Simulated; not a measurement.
# Cu2F4, PBE: a self-consistent calculation at fixed positions

Program: an electronic-structure code (development build), plane waves with its own PAW datasets. The cell is a known structure type with other elements put in, at an estimated volume. It was generated, and needn't be a real material.

## Input

Lengths are in Å, energies in eV and positions fractional. Keys for the starting density, mixing and convergence are left out.

```yaml
crystal:
  lattice:
    - [4.74585082, 0.0, 0.0]
    - [0.0, 4.74585082, 0.0]
    - [0.0, 0.0, 3.11969299]
  atoms:
    - { symbol: Cu, position: [0.0, 0.0, 0.0], spin: 1.0 }
    - { symbol: Cu, position: [0.5, 0.5, 0.5], spin: 1.0 }
    - { symbol: F, position: [0.304, 0.304, 0.0] }
    - { symbol: F, position: [0.696, 0.696, 0.0] }
    - { symbol: F, position: [0.804, 0.196, 0.5] }
    - { symbol: F, position: [0.196, 0.804, 0.5] }
kpoints:
  mp_grid: { grid: [4, 4, 6], shift: [0.5, 0.5, 0.0] }
magnetization:
  spin_polarized: true
scf:
  occupations: { method: fermi_dirac }
hamiltonian:
  pseudopotentials: { kind: paw }
  xc: pbe
basis:
  ecutwfc: 420
```

## Result

- Free energy: -16481.7211 eV per cell, -2746.9535 eV per atom (its zero depends on the PAW datasets)
- Energy extrapolated to zero smearing: -16481.6759 eV per cell
- Valence electrons: 66
- k-points at the start of the run: 12
- Spin: collinear
- Total spin moment of the cell: about 2.0 μB

Electrons near each atom are the smooth valence density's integral over a sphere (radii in Å: Cu 1.40, F 0.96). The spheres may overlap, only waves up to 11 Å⁻¹ are summed, and the values aren't ionic charges. The spin moments are the program's own, from other spheres that don't overlap.

| Atom | Electrons | Spin moment, μB |
|---|---|---|
| Cu 1 | 18.62 | 0.73 |
| Cu 2 | 18.62 | 0.73 |
| F 3 | 6.71 | 0.13 |
| F 4 | 6.71 | 0.13 |
| F 5 | 6.71 | 0.13 |
| F 6 | 6.71 | 0.13 |

Long-wave Fourier components of the smooth valence density, as its integral over the cell times exp(-iG·r), in electrons:

| h k l | d, Å | Re | Im |
|---|---|---|---|
| 1 1 0 | 3.356 | 32.5 | 0.00 |
| 1 -1 0 | 3.356 | 32.5 | 0.00 |
| 0 1 1 | 2.607 | 20.3 | 0.00 |
| 0 1 -1 | 2.607 | 20.3 | 0.00 |
| 1 0 1 | 2.607 | 20.3 | 0.00 |
| 1 0 -1 | 2.607 | 20.3 | 0.00 |
| 0 2 0 | 2.373 | 11.1 | 0.00 |
| 2 0 0 | 2.373 | 11.1 | 0.00 |
| 1 1 1 | 2.285 | -16.1 | 0.00 |
| 1 1 -1 | 2.285 | -16.1 | 0.00 |
| 1 -1 1 | 2.285 | 16.1 | 0.00 |
| 1 -1 -1 | 2.285 | 16.1 | 0.00 |
| 1 2 0 | 2.122 | 10.0 | 0.00 |
| 1 -2 0 | 2.122 | -10.0 | 0.00 |

This state isn't known to be the ground state.
